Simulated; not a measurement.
# Be3Te3MgPbLi2, PBE: a self-consistent calculation at fixed positions

Program: an electronic-structure code (development build), plane waves with its own PAW datasets. The cell is a stack of two films. It was generated, and needn't be a real material.

## Input

Lengths are in Å, energies in eV and positions fractional. Keys for the starting density, mixing and convergence are left out.

```yaml
crystal:
  lattice:
    - [4.286307, 0.011978, -0.010647]
    - [2.153527, 3.735632, 0.011794]
    - [-0.031224, 0.057965, 12.558137]
  atoms:
    - { symbol: Be, position: [0.985492, 0.665277, 0.070785] }
    - { symbol: Be, position: [0.276665, 0.996518, 0.271085] }
    - { symbol: Be, position: [0.674544, 0.31971, 0.48435] }
    - { symbol: Te, position: [0.269289, 0.996181, 0.131034] }
    - { symbol: Te, position: [0.636685, 0.286424, 0.323401] }
    - { symbol: Te, position: [0.968265, 0.643427, 0.543056] }
    - { symbol: Mg, position: [0.386693, 0.80523, 0.650895] }
    - { symbol: Pb, position: [0.120936, 0.430579, 0.84489] }
    - { symbol: Li, position: [0.744526, 0.113738, 0.744697] }
    - { symbol: Li, position: [0.406217, 0.779277, 0.925937] }
kpoints:
  mp_grid: { grid: [5, 5, 2], shift: [0.0, 0.0, 0.5] }
magnetization:
  spin_polarized: false
scf:
  occupations: { method: fermi_dirac }
  lower_state_search: "off"
hamiltonian:
  pseudopotentials: { kind: paw }
  xc: pbe
basis:
  ecutwfc: 420
```

## Result

- Free energy: -35453.1042 eV per cell, -3545.3104 eV per atom (its zero depends on the PAW datasets)
- Energy extrapolated to zero smearing: -35453.0604 eV per cell
- Valence electrons: 84
- k-points at the start of the run: 25
- Spin: not polarised

Electrons near each atom are the smooth valence density's integral over a sphere (radii in Å: Be 1.31, Te 1.40, Mg 1.40, Pb 1.40, Li 1.40). The spheres may overlap, only waves up to 11 Å⁻¹ are summed, and the values aren't ionic charges.

| Atom | Electrons |
|---|---|
| Be 1 | 1.55 |
| Be 2 | 3.04 |
| Be 3 | 2.22 |
| Te 4 | 14.57 |
| Te 5 | 14.38 |
| Te 6 | 14.30 |
| Mg 7 | 9.06 |
| Pb 8 | 12.16 |
| Li 9 | 2.84 |
| Li 10 | 2.85 |

Long-wave Fourier components of the smooth valence density, as its integral over the cell times exp(-iG·r), in electrons:

| h k l | d, Å | Re | Im |
|---|---|---|---|
| 0 0 1 | 12.558 | -7.28 | -0.62 |
| 0 0 2 | 6.279 | -4.92 | -5.76 |
| 0 0 3 | 4.186 | -7.58 | 7.60 |
| 0 1 0 | 3.729 | -1.97 | 2.23 |
| 1 1 0 | 3.725 | -3.20 | -3.51 |
| 1 0 0 | 3.707 | 1.50 | -10.8 |
| 0 1 1 | 3.584 | -4.50 | -17.5 |
| 1 1 1 | 3.572 | -7.01 | -24.4 |
| 1 1 -1 | 3.571 | -0.72 | 1.27 |
| 0 1 -1 | 3.566 | 22.6 | 4.58 |
| 1 0 -1 | 3.564 | -7.07 | -24.9 |
| 1 0 1 | 3.547 | 4.29 | -5.38 |
| 0 1 2 | 3.220 | 15.5 | -3.44 |
| 1 0 -2 | 3.205 | 24.5 | 0.49 |

This state isn't known to be the ground state.
